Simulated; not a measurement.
# MnSb, a composed functional: a self-consistent calculation at fixed positions

Program: an electronic-structure code (development build), plane waves with its own PAW datasets. The cell is a known structure type with other elements put in, then strained and with its atoms displaced. It was generated, and needn't be a real material.

## Input

Lengths are in Å, energies in eV and positions fractional. Keys for the starting density, mixing and convergence are left out.

```yaml
crystal:
  lattice:
    - [3.349722, -0.074895, 0.119456]
    - [-0.074895, 3.468552, -0.039673]
    - [0.119456, -0.039673, 3.413105]
  atoms:
    - { symbol: Mn, position: [0.974649, 0.995515, 0.005119] }
    - { symbol: Sb, position: [0.508026, 0.496804, 0.492765] }
kpoints:
  mp_grid: { grid: [5, 5, 5], shift: [0.5, 0.0, 0.5] }
magnetization:
  spin_polarized: false
scf:
  occupations: { method: fermi_dirac }
  lower_state_search: "off"
hamiltonian:
  pseudopotentials: { kind: paw }
  xc: { exchange: { slater: 0.49, rpw86: 0.51 }, correlation: lda }
basis:
  ecutwfc: 420
```

## Result

- Free energy: -10361.7633 eV per cell, -5180.8817 eV per atom (its zero depends on the PAW datasets)
- Energy extrapolated to zero smearing: -10361.7113 eV per cell
- Valence electrons: 30
- k-points at the start of the run: 63
- Spin: not polarised

Electrons near each atom are the smooth valence density's integral over a sphere (radii in Å: Mn 1.40, Sb 1.40). The spheres may overlap, only waves up to 11 Å⁻¹ are summed, and the values aren't ionic charges.

| Atom | Electrons |
|---|---|
| Mn 1 | 14.23 |
| Sb 2 | 13.10 |

Long-wave Fourier components of the smooth valence density, as its integral over the cell times exp(-iG·r), in electrons:

| h k l | d, Å | Re | Im |
|---|---|---|---|
| 0 1 0 | 3.465 | 1.42 | 0.12 |
| 0 0 1 | 3.406 | 1.44 | -0.82 |
| 1 0 0 | 3.341 | 1.31 | 2.27 |
| 1 0 1 | 2.473 | 16.5 | 1.12 |
| 1 -1 0 | 2.458 | 16.3 | 0.68 |
| 0 1 -1 | 2.455 | 16.4 | 0.37 |
| 0 1 1 | 2.404 | 16.1 | 0.43 |
| 1 1 0 | 2.356 | 15.6 | 1.43 |
| 1 0 -1 | 2.306 | 15.3 | 0.99 |
| 1 -1 1 | 2.059 | 1.65 | 0.92 |
| 1 1 1 | 1.970 | 1.57 | 1.06 |
| 1 -1 -1 | 1.934 | 1.60 | 1.82 |
| 1 1 -1 | 1.906 | 1.49 | 1.97 |
| 0 2 0 | 1.733 | 11.2 | 0.55 |

This state isn't known to be the ground state.
